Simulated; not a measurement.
# Tl2Ta2O8, PBE: a self-consistent calculation at fixed positions

Program: an electronic-structure code (development build), plane waves with its own PAW datasets. The cell is a known structure type with other elements put in, then strained and with its atoms displaced. It was generated, and needn't be a real material.

## Input

Lengths are in Å, energies in eV and positions fractional. Keys for the starting density, mixing and convergence are left out.

```yaml
crystal:
  lattice:
    - [3.696309, -0.032078, 0.011117]
    - [1.909713, -7.643424, -0.009508]
    - [-0.015962, -0.011273, -5.502422]
  atoms:
    - { symbol: Tl, position: [0.321975, 0.346826, 0.736892] }
    - { symbol: Tl, position: [0.670215, 0.630391, 0.273192] }
    - { symbol: Ta, position: [0.098251, 0.831738, 0.752126] }
    - { symbol: Ta, position: [0.925496, 0.166099, 0.249796] }
    - { symbol: O, position: [0.017391, 0.994826, 0.993656] }
    - { symbol: O, position: [0.0534, 0.004615, 0.502281] }
    - { symbol: O, position: [0.662027, 0.764428, 0.789216] }
    - { symbol: O, position: [0.420289, 0.217406, 0.266622] }
    - { symbol: O, position: [0.176801, 0.664368, 0.493409] }
    - { symbol: O, position: [0.831897, 0.368855, 0.02864] }
    - { symbol: O, position: [0.816612, 0.353582, 0.510753] }
    - { symbol: O, position: [0.148875, 0.65425, 0.009652] }
kpoints:
  mp_grid: { grid: [5, 3, 3], shift: [0.5, 0.5, 0.5] }
magnetization:
  spin_polarized: false
scf:
  occupations: { method: fermi_dirac }
  lower_state_search: "off"
hamiltonian:
  pseudopotentials: { kind: paw }
  xc: pbe
basis:
  ecutwfc: 420
```

## Result

- Free energy: -47292.3146 eV per cell, -3941.0262 eV per atom (its zero depends on the PAW datasets)
- Energy extrapolated to zero smearing: -47292.2958 eV per cell
- Valence electrons: 100
- k-points at the start of the run: 23
- Spin: not polarised

Electrons near each atom are the smooth valence density's integral over a sphere (radii in Å: Tl 1.40, Ta 1.40, O 0.95). The spheres may overlap, only waves up to 11 Å⁻¹ are summed, and the values aren't ionic charges.

| Atom | Electrons |
|---|---|
| Tl 1 | 11.09 |
| Tl 2 | 11.18 |
| Ta 3 | 12.66 |
| Ta 4 | 12.53 |
| O 5 | 5.89 |
| O 6 | 5.88 |
| O 7 | 5.85 |
| O 8 | 5.89 |
| O 9 | 5.74 |
| O 10 | 5.64 |
| O 11 | 5.67 |
| O 12 | 5.65 |

Long-wave Fourier components of the smooth valence density, as its integral over the cell times exp(-iG·r), in electrons:

| h k l | d, Å | Re | Im |
|---|---|---|---|
| 0 1 0 | 7.627 | -3.57 | 0.12 |
| 0 0 1 | 5.502 | -1.44 | -0.96 |
| 0 1 1 | 4.471 | -10.8 | 3.39 |
| 0 1 -1 | 4.454 | 12.3 | 0.83 |
| 0 2 0 | 3.813 | -17.1 | -0.99 |
| 1 1 0 | 3.606 | 17.2 | -2.33 |
| 1 0 0 | 3.578 | 18.0 | -1.11 |
| 0 2 1 | 3.140 | -27.1 | -0.47 |
| 0 2 -1 | 3.128 | 29.0 | 3.34 |
| 1 1 -1 | 3.023 | 11.9 | 2.98 |
| 1 2 0 | 3.014 | 9.08 | 1.16 |
| 1 1 1 | 3.009 | -14.8 | -0.77 |
| 1 0 -1 | 3.009 | -11.1 | 0.75 |
| 1 0 1 | 2.990 | 14.7 | 3.09 |

This state isn't known to be the ground state.
